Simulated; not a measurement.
# O8P2Cl2Sn4Ge, PBE: a self-consistent calculation at fixed positions

Program: an electronic-structure code (development build), plane waves with its own PAW datasets. The cell is a crystal's, with a point defect. It was generated, and needn't be a real material.

## Input

Lengths are in Å, energies in eV and positions fractional. Keys for the starting density, mixing and convergence are left out.

```yaml
crystal:
  lattice:
    - [-13.507066, 0.568434, -0.34239]
    - [0.120039, 0.034271, 5.011352]
    - [-0.122304, 4.514645, 2.53703]
  atoms:
    - { symbol: O, position: [0.836039, 0.30939, 0.590218] }
    - { symbol: O, position: [0.167145, 0.89248, 0.394387] }
    - { symbol: O, position: [0.659209, 0.320391, 0.581183] }
    - { symbol: O, position: [0.336038, 0.873886, 0.418061] }
    - { symbol: O, position: [0.750236, 0.938458, 0.073119] }
    - { symbol: O, position: [0.256007, 0.045126, 0.911531] }
    - { symbol: P, position: [0.748202, 0.042829, 0.71816] }
    - { symbol: P, position: [0.251135, 0.785176, 0.272573] }
    - { symbol: Cl, position: [0.003518, 0.482204, 0.000886] }
    - { symbol: Cl, position: [0.496653, 0.511213, 0.984374] }
    - { symbol: O, position: [0.755441, 0.778732, 0.632222] }
    - { symbol: O, position: [0.254954, 0.425188, 0.325833] }
    - { symbol: Sn, position: [0.889004, 0.825993, 0.372315] }
    - { symbol: Sn, position: [0.115118, 0.188627, 0.620673] }
    - { symbol: Sn, position: [0.613673, 0.789547, 0.412978] }
    - { symbol: Sn, position: [0.38344, 0.21969, 0.60109] }
    - { symbol: Ge, position: [0.247387, 0.670858, 0.78003] }
kpoints:
  mp_grid: { grid: [2, 4, 4], shift: [0.0, 0.0, 0.5] }
magnetization:
  spin_polarized: false
scf:
  occupations: { method: fermi_dirac }
  lower_state_search: "off"
hamiltonian:
  pseudopotentials: { kind: paw }
  xc: pbe
basis:
  ecutwfc: 420
```

## Result

- Free energy: -36599.1810 eV per cell, -2152.8930 eV per atom (its zero depends on the PAW datasets)
- Energy extrapolated to zero smearing: -36599.1175 eV per cell
- Valence electrons: 142
- k-points at the start of the run: 16
- Spin: not polarised

Electrons near each atom are the smooth valence density's integral over a sphere (radii in Å: O 0.95, P 1.39, Cl 1.28, Sn 1.40, Ge 1.40). The spheres may overlap, only waves up to 11 Å⁻¹ are summed, and the values aren't ionic charges.

| Atom | Electrons |
|---|---|
| O 1 | 5.80 |
| O 2 | 5.91 |
| O 3 | 5.65 |
| O 4 | 5.90 |
| O 5 | 5.77 |
| O 6 | 5.82 |
| P 7 | 7.76 |
| P 8 | 8.71 |
| Cl 9 | 6.14 |
| Cl 10 | 6.16 |
| O 11 | 5.84 |
| O 12 | 5.77 |
| Sn 13 | 12.00 |
| Sn 14 | 12.05 |
| Sn 15 | 12.02 |
| Sn 16 | 12.13 |
| Ge 17 | 13.15 |

Long-wave Fourier components of the smooth valence density, as its integral over the cell times exp(-iG·r), in electrons:

| h k l | d, Å | Re | Im |
|---|---|---|---|
| 1 0 0 | 13.460 | -0.08 | -14.5 |
| 2 0 0 | 6.730 | -34.5 | 0.55 |
| 3 0 0 | 4.487 | 0.63 | 12.2 |
| 0 0 1 | 4.485 | -35.2 | 11.5 |
| 0 1 1 | 4.403 | 8.28 | -3.64 |
| 1 0 1 | 4.365 | 11.9 | -4.67 |
| 0 1 0 | 4.340 | 10.3 | 11.4 |
| 1 -1 0 | 4.236 | 11.8 | 4.44 |
| 1 -1 -1 | 4.189 | -14.2 | 13.1 |
| 1 1 1 | 4.181 | 12.7 | 12.0 |
| 1 0 -1 | 4.153 | -7.69 | -2.17 |
| 1 1 0 | 4.034 | -4.94 | 2.62 |
| 2 0 1 | 3.884 | 11.1 | -9.48 |
| 2 -1 0 | 3.795 | -13.6 | 13.4 |

This state isn't known to be the ground state.
